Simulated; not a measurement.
# Ga2YSb2Rh2Mn2, a composed functional: a self-consistent calculation at fixed positions

Program: an electronic-structure code (development build), plane waves with its own PAW datasets. The cell is a stack of two films. It was generated, and needn't be a real material.

## Input

Lengths are in Å, energies in eV and positions fractional. Keys for the starting density, mixing and convergence are left out.

```yaml
crystal:
  lattice:
    - [4.298521, -0.020811, -0.014739]
    - [2.131236, 3.677882, -0.013169]
    - [-0.041855, -0.019016, 11.793352]
  atoms:
    - { symbol: Ga, position: [0.282621, 0.837077, 0.072583] }
    - { symbol: Ga, position: [0.617471, 0.198556, 0.09031] }
    - { symbol: "Y", position: [0.981248, 0.566993, 0.216694] }
    - { symbol: Sb, position: [0.668831, 0.17833, 0.448055] }
    - { symbol: Sb, position: [0.006055, 0.539482, 0.732953] }
    - { symbol: Rh, position: [0.925528, 0.571561, 0.517845] }
    - { symbol: Rh, position: [0.286987, 0.934355, 0.798435] }
    - { symbol: Mn, position: [0.376791, 0.826384, 0.596613] }
    - { symbol: Mn, position: [0.674253, 0.199813, 0.87571] }
kpoints:
  mp_grid: { grid: [5, 5, 2], shift: [0.0, 0.0, 0.5] }
magnetization:
  spin_polarized: false
scf:
  occupations: { method: methfessel_paxton, width: 0.0583 }
  lower_state_search: "off"
hamiltonian:
  pseudopotentials: { kind: paw }
  xc:
    exchange: { pbe: { weight: 1.0, kappa: 1.035, mu: 0.1861 } }
    correlation: pbe
basis:
  ecutwfc: 420
```

## Result

- Free energy: -44821.6936 eV per cell, -4980.1882 eV per atom (its zero depends on the PAW datasets)
- Energy extrapolated to zero smearing: -44821.6931 eV per cell
- Valence electrons: 131
- k-points at the start of the run: 25
- Spin: not polarised

Electrons near each atom are the smooth valence density's integral over a sphere (radii in Å: Ga 1.40, Y 1.40, Sb 1.40, Rh 1.40, Mn 1.40). The spheres may overlap, only waves up to 11 Å⁻¹ are summed, and the values aren't ionic charges.

| Atom | Electrons |
|---|---|
| Ga 1 | 12.19 |
| Ga 2 | 12.41 |
| Y 3 | 8.89 |
| Sb 4 | 13.27 |
| Sb 5 | 13.40 |
| Rh 6 | 16.66 |
| Rh 7 | 16.56 |
| Mn 8 | 14.62 |
| Mn 9 | 14.29 |

Long-wave Fourier components of the smooth valence density, as its integral over the cell times exp(-iG·r), in electrons:

| h k l | d, Å | Re | Im |
|---|---|---|---|
| 0 0 1 | 11.793 | -4.06 | 23.4 |
| 0 0 2 | 5.896 | 8.95 | -12.2 |
| 0 0 3 | 3.931 | -33.6 | -17.5 |
| 1 0 0 | 3.730 | -3.24 | 2.11 |
| 1 1 0 | 3.698 | 2.63 | 0.43 |
| 0 1 0 | 3.688 | 6.28 | 4.49 |
| 1 0 -1 | 3.561 | -23.0 | -7.09 |
| 1 0 1 | 3.551 | -0.38 | -5.81 |
| 1 1 -1 | 3.536 | 4.32 | 8.04 |
| 0 1 -1 | 3.523 | 22.8 | -16.6 |
| 1 1 1 | 3.521 | 35.2 | 2.51 |
| 0 1 1 | 3.517 | 7.73 | -5.97 |
| 1 0 -2 | 3.158 | 2.93 | 15.0 |
| 1 0 2 | 3.146 | -27.9 | 14.0 |

This state isn't known to be the ground state.
